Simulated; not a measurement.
# As2Rh2La2, PBE: a self-consistent calculation at fixed positions

Program: an electronic-structure code (development build), plane waves with its own PAW datasets. The cell is strained, with displaced atoms. It was generated, and needn't be a real material.

## Input

Lengths are in Å, energies in eV and positions fractional. Keys for the starting density, mixing and convergence are left out.

```yaml
crystal:
  lattice:
    - [0.02654, 4.095966, -0.072]
    - [4.126751, 0.02654, 0.076803]
    - [1.93953, 2.189795, -7.406467]
  atoms:
    - { symbol: As, position: [0.061766, 0.066655, 0.957899] }
    - { symbol: As, position: [0.796698, 0.262351, 0.499025] }
    - { symbol: Rh, position: [0.112732, 0.144893, 0.698235] }
    - { symbol: Rh, position: [0.908407, 0.384008, 0.15792] }
    - { symbol: La, position: [0.503932, 0.586325, 0.837829] }
    - { symbol: La, position: [0.314579, 0.786429, 0.368218] }
kpoints:
  mp_grid: { grid: [5, 5, 3], shift: [0.5, 0.0, 0.5] }
magnetization:
  spin_polarized: false
scf:
  occupations: { method: fermi_dirac }
  lower_state_search: "off"
hamiltonian:
  pseudopotentials: { kind: paw }
  xc: pbe
basis:
  ecutwfc: 420
```

## Result

- Free energy: -35021.1043 eV per cell, -5836.8507 eV per atom (its zero depends on the PAW datasets)
- Energy extrapolated to zero smearing: -35021.0433 eV per cell
- Valence electrons: 86
- k-points at the start of the run: 38
- Spin: not polarised

Electrons near each atom are the smooth valence density's integral over a sphere (radii in Å: As 1.40, Rh 1.40, La 1.40). The spheres may overlap, only waves up to 11 Å⁻¹ are summed, and the values aren't ionic charges.

| Atom | Electrons |
|---|---|
| As 1 | 15.38 |
| As 2 | 14.49 |
| Rh 3 | 17.09 |
| Rh 4 | 16.43 |
| La 5 | 8.43 |
| La 6 | 8.27 |

Long-wave Fourier components of the smooth valence density, as its integral over the cell times exp(-iG·r), in electrons:

| h k l | d, Å | Re | Im |
|---|---|---|---|
| 0 0 1 | 7.402 | 1.72 | 6.34 |
| 0 1 0 | 4.012 | 4.30 | -26.7 |
| 1 0 1 | 3.982 | 19.4 | -5.61 |
| 0 1 1 | 3.935 | 5.12 | 16.4 |
| 1 0 0 | 3.910 | 26.6 | 0.19 |
| 0 0 2 | 3.701 | 3.33 | -2.73 |
| 0 1 -1 | 3.224 | -3.95 | -8.91 |
| 1 0 2 | 3.207 | 10.0 | -4.36 |
| 0 1 2 | 3.108 | -9.19 | 0.62 |
| 1 0 -1 | 3.097 | -2.49 | -5.72 |
| 1 1 1 | 2.926 | -0.94 | -0.98 |
| 1 -1 0 | 2.885 | -0.25 | 8.59 |
| 1 -1 1 | 2.736 | 12.0 | 23.7 |
| 1 1 0 | 2.722 | 17.7 | -33.3 |

This state isn't known to be the ground state.
